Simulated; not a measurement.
# Te8K8Na8, r2SCAN: a self-consistent calculation at fixed positions

Program: an electronic-structure code (development build), plane waves with its own PAW datasets. The cell is a slab in vacuum. It was generated, and needn't be a real material.

## Input

Lengths are in Å, energies in eV and positions fractional. Keys for the starting density, mixing and convergence are left out.

```yaml
crystal:
  lattice:
    - [9.313532, 0.0, 0.0]
    - [0.201701, -5.012543, 0.0]
    - [0.0, 0.0, 33.19027762]
  atoms:
    - { symbol: Te, position: [0.883315, 0.274771, 0.28781814] }
    - { symbol: Te, position: [0.895634, 0.348096, 0.54778594] }
    - { symbol: Te, position: [0.391886, 0.763826, 0.25995012] }
    - { symbol: Te, position: [0.435109, 0.84681, 0.52725275] }
    - { symbol: Te, position: [0.637215, 0.270382, 0.41693954] }
    - { symbol: Te, position: [0.628988, 0.34795, 0.67870481] }
    - { symbol: Te, position: [0.110799, 0.781906, 0.39868944] }
    - { symbol: Te, position: [0.156554, 0.888891, 0.65928538] }
    - { symbol: K, position: [0.213093, 0.309542, 0.48169996] }
    - { symbol: K, position: [0.193992, 0.367904, 0.74390091] }
    - { symbol: K, position: [0.709612, 0.718811, 0.33509511] }
    - { symbol: K, position: [0.677581, 0.8854, 0.60007118] }
    - { symbol: K, position: [0.313276, 0.248417, 0.34380462] }
    - { symbol: K, position: [0.326222, 0.333149, 0.61365528] }
    - { symbol: K, position: [0.815841, 0.80793, 0.47664498] }
    - { symbol: K, position: [0.830941, 0.888928, 0.73307824] }
    - { symbol: Na, position: [0.564055, 0.218428, 0.25609909] }
    - { symbol: Na, position: [0.572967, 0.341815, 0.50434791] }
    - { symbol: Na, position: [0.091188, 0.75655, 0.30401066] }
    - { symbol: Na, position: [0.063675, 0.845062, 0.56785445] }
    - { symbol: Na, position: [0.90073, 0.30387, 0.38358409] }
    - { symbol: Na, position: [0.947674, 0.317599, 0.64513273] }
    - { symbol: Na, position: [0.436571, 0.799485, 0.44011578] }
    - { symbol: Na, position: [0.453644, 0.914231, 0.70384763] }
kpoints:
  mp_grid: { grid: [2, 4, 1], shift: [0.5, 0.0, 0.0] }
magnetization:
  spin_polarized: false
scf:
  occupations: { method: fermi_dirac }
  lower_state_search: "off"
hamiltonian:
  pseudopotentials: { kind: paw }
  xc: r2scan
efield:
  axis: 3
  dipole_correction: true
basis:
  ecutwfc: 500
```

## Result

- Free energy: -80230.3109 eV per cell, -3342.9296 eV per atom (its zero depends on the PAW datasets)
- Energy extrapolated to zero smearing: -80230.1525 eV per cell
- Valence electrons: 272
- k-points at the start of the run: 4
- Spin: not polarised

Electrons near each atom are the smooth valence density's integral over a sphere (radii in Å: Te 1.40, K 1.40, Na 1.40). The spheres may overlap, only waves up to 11 Å⁻¹ are summed, and the values aren't ionic charges.

| Atom | Electrons |
|---|---|
| Te 1 | 14.12 |
| Te 2 | 14.19 |
| Te 3 | 14.09 |
| Te 4 | 14.23 |
| Te 5 | 14.22 |
| Te 6 | 14.17 |
| Te 7 | 14.14 |
| Te 8 | 14.20 |
| K 9 | 7.82 |
| K 10 | 7.80 |
| K 11 | 7.85 |
| K 12 | 7.84 |
| K 13 | 7.81 |
| K 14 | 7.84 |
| K 15 | 7.84 |
| K 16 | 7.81 |
| Na 17 | 8.25 |
| Na 18 | 8.35 |
| Na 19 | 8.22 |
| Na 20 | 8.25 |
| Na 21 | 8.33 |
| Na 22 | 8.26 |
| Na 23 | 8.27 |
| Na 24 | 8.25 |

Long-wave Fourier components of the smooth valence density, as its integral over the cell times exp(-iG·r), in electrons:

| h k l | d, Å | Re | Im |
|---|---|---|---|
| 0 0 1 | 33.190 | -164 | -9.28 |
| 0 0 2 | 16.595 | -12.8 | -1.69 |
| 0 0 3 | 11.063 | 50.4 | 10.7 |
| 1 0 0 | 9.306 | -4.76 | 4.59 |
| 1 0 1 | 8.960 | 4.00 | -1.69 |
| 1 0 -1 | 8.960 | -3.13 | -10.5 |
| 0 0 4 | 8.298 | 17.8 | 4.56 |
| 1 0 2 | 8.117 | -6.03 | 9.40 |
| 1 0 -2 | 8.117 | 2.67 | 1.51 |
| 1 0 3 | 7.122 | 20.9 | -0.58 |
| 1 0 -3 | 7.122 | 17.2 | -1.56 |
| 0 0 5 | 6.638 | -35.3 | -17.2 |
| 1 0 4 | 6.193 | -27.6 | -22.5 |
| 1 0 -4 | 6.193 | -32.1 | 25.7 |

This state isn't known to be the ground state.
